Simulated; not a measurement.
# Cr4V2C4, r2SCAN: a self-consistent calculation at fixed positions

Program: an electronic-structure code (development build), plane waves with its own PAW datasets. The cell matches entry 1530865 of the Crystallography Open Database, at 0.983 times its volume per atom.

## Input

Lengths are in Å, energies in eV and positions fractional. Keys for the starting density, mixing and convergence are left out.

```yaml
crystal:
  lattice:
    - [2.838047, 0.0, 0.0]
    - [1.419023, -4.616052, 0.0]
    - [0.0, 0.0, -6.959877]
  atoms:
    - { symbol: Cr, position: [0.142, 0.716, 0.931] }
    - { symbol: Cr, position: [0.858, 0.284, 0.431] }
    - { symbol: Cr, position: [0.858, 0.284, 0.069] }
    - { symbol: Cr, position: [0.142, 0.716, 0.569] }
    - { symbol: V, position: [0.406, 0.188, 0.75] }
    - { symbol: V, position: [0.594, 0.812, 0.25] }
    - { symbol: C, position: [0.755, 0.49, 0.75] }
    - { symbol: C, position: [0.245, 0.51, 0.25] }
    - { symbol: C, position: [0.5, 0.0, 0.0] }
    - { symbol: C, position: [0.5, 0.0, 0.5] }
kpoints:
  mp_grid: { grid: [7, 4, 3], shift: [0.0, 0.5, 0.5] }
magnetization:
  spin_polarized: false
scf:
  occupations: { method: gaussian, width: 0.0409 }
  lower_state_search: "off"
hamiltonian:
  pseudopotentials: { kind: paw }
  xc: r2scan
basis:
  ecutwfc: 500
```

## Result

- Free energy: -20372.8220 eV per cell, -2037.2822 eV per atom (its zero depends on the PAW datasets)
- Energy extrapolated to zero smearing: -20372.8183 eV per cell
- Valence electrons: 98
- k-points at the start of the run: 28
- Spin: not polarised

Electrons near each atom are the smooth valence density's integral over a sphere (radii in Å: Cr 1.40, V 1.40, C 1.06). The spheres may overlap, only waves up to 11 Å⁻¹ are summed, and the values aren't ionic charges.

| Atom | Electrons |
|---|---|
| Cr 1 | 14.25 |
| Cr 2 | 14.25 |
| Cr 3 | 14.25 |
| Cr 4 | 14.25 |
| V 5 | 13.39 |
| V 6 | 13.39 |
| C 7 | 3.99 |
| C 8 | 3.99 |
| C 9 | 4.29 |
| C 10 | 4.29 |

Long-wave Fourier components of the smooth valence density, as its integral over the cell times exp(-iG·r), in electrons:

| h k l | d, Å | Re | Im |
|---|---|---|---|
| 0 1 0 | 4.616 | -1.75 | 0.00 |
| 0 1 1 | 3.847 | 0.68 | 0.00 |
| 0 1 -1 | 3.847 | -0.68 | 0.00 |
| 0 0 2 | 3.480 | 8.14 | 0.00 |
| 0 1 2 | 2.779 | -2.20 | 0.00 |
| 0 1 -2 | 2.779 | -2.20 | 0.00 |
| 1 0 0 | 2.713 | 5.00 | 0.00 |
| 1 1 0 | 2.713 | 4.99 | 0.00 |
| 1 0 1 | 2.528 | 15.1 | 0.00 |
| 1 0 -1 | 2.528 | -15.1 | 0.00 |
| 1 1 1 | 2.528 | -15.1 | 0.00 |
| 1 1 -1 | 2.528 | 15.1 | 0.00 |
| 0 2 0 | 2.308 | -30.7 | 0.00 |
| 0 2 1 | 2.191 | 13.3 | 0.00 |

This state isn't known to be the ground state.
